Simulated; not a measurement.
# Pb2Tl4Hf2Se8, r2SCAN: a self-consistent calculation at fixed positions

Program: an electronic-structure code (development build), plane waves with its own PAW datasets. The cell is a slab in vacuum. It was generated, and needn't be a real material.

## Input

Lengths are in Å, energies in eV and positions fractional. Keys for the starting density, mixing and convergence are left out.

```yaml
crystal:
  lattice:
    - [8.313723, 0.0, 0.0]
    - [-4.519778, -7.824659, 0.0]
    - [0.0, 0.0, 14.248149]
  atoms:
    - { symbol: Pb, position: [0.51088, 0.269333, 0.397838] }
    - { symbol: Pb, position: [0.67848, 0.117809, 0.169475] }
    - { symbol: Tl, position: [0.006419, 0.7661, 0.404822] }
    - { symbol: Tl, position: [0.505833, 0.770244, 0.386253] }
    - { symbol: Tl, position: [0.181185, 0.614139, 0.161176] }
    - { symbol: Tl, position: [0.674069, 0.6159, 0.17757] }
    - { symbol: Hf, position: [0.003414, 0.261246, 0.393653] }
    - { symbol: Hf, position: [0.175977, 0.109767, 0.167346] }
    - { symbol: Se, position: [0.011858, 0.232247, 0.061201] }
    - { symbol: Se, position: [0.886166, 0.989212, 0.28388] }
    - { symbol: Se, position: [0.028543, 0.846727, 0.061259] }
    - { symbol: Se, position: [0.294257, 0.385051, 0.285181] }
    - { symbol: Se, position: [0.861753, 0.412789, 0.294498] }
    - { symbol: Se, position: [0.558242, 0.80984, 0.042234] }
    - { symbol: Se, position: [0.315739, 0.958488, 0.265189] }
    - { symbol: Se, position: [0.474848, 0.264663, 0.07441] }
kpoints:
  mp_grid: { grid: [3, 3, 1], shift: [0.5, 0.5, 0.0] }
magnetization:
  spin_polarized: false
scf:
  occupations: { method: fermi_dirac }
  lower_state_search: "off"
hamiltonian:
  pseudopotentials: { kind: paw }
  xc: r2scan
basis:
  ecutwfc: 500
```

## Result

- Free energy: -144971.8281 eV per cell, -9060.7393 eV per atom (its zero depends on the PAW datasets)
- Energy extrapolated to zero smearing: -144971.6416 eV per cell
- Valence electrons: 260
- k-points at the start of the run: 5
- Spin: not polarised

Electrons near each atom are the smooth valence density's integral over a sphere (radii in Å: Pb 1.40, Tl 1.40, Hf 1.40, Se 1.40). The spheres may overlap, only waves up to 11 Å⁻¹ are summed, and the values aren't ionic charges.

| Atom | Electrons |
|---|---|
| Pb 1 | 11.85 |
| Pb 2 | 11.91 |
| Tl 3 | 11.17 |
| Tl 4 | 11.13 |
| Tl 5 | 11.17 |
| Tl 6 | 11.18 |
| Hf 7 | 23.80 |
| Hf 8 | 24.05 |
| Se 9 | 14.95 |
| Se 10 | 15.13 |
| Se 11 | 14.92 |
| Se 12 | 15.11 |
| Se 13 | 15.05 |
| Se 14 | 14.75 |
| Se 15 | 15.07 |
| Se 16 | 15.01 |

Long-wave Fourier components of the smooth valence density, as its integral over the cell times exp(-iG·r), in electrons:

| h k l | d, Å | Re | Im |
|---|---|---|---|
| 0 0 1 | 14.248 | 27.0 | -179 |
| 0 1 0 | 7.825 | 29.7 | -38.1 |
| 1 -1 0 | 7.481 | 23.4 | 9.21 |
| 1 0 0 | 7.199 | 28.0 | -17.8 |
| 0 0 2 | 7.124 | -26.9 | -10.3 |
| 0 1 1 | 6.859 | -11.0 | -11.2 |
| 0 1 -1 | 6.859 | 51.8 | 26.4 |
| 1 -1 1 | 6.623 | 18.5 | -23.4 |
| 1 -1 -1 | 6.623 | 13.3 | 6.46 |
| 1 0 1 | 6.425 | -25.6 | -28.7 |
| 1 0 -1 | 6.425 | 6.86 | 13.6 |
| 0 1 2 | 5.268 | 4.95 | -7.62 |
| 0 1 -2 | 5.268 | -6.79 | 32.2 |
| 1 -1 2 | 5.159 | -19.9 | -9.37 |

This state isn't known to be the ground state.
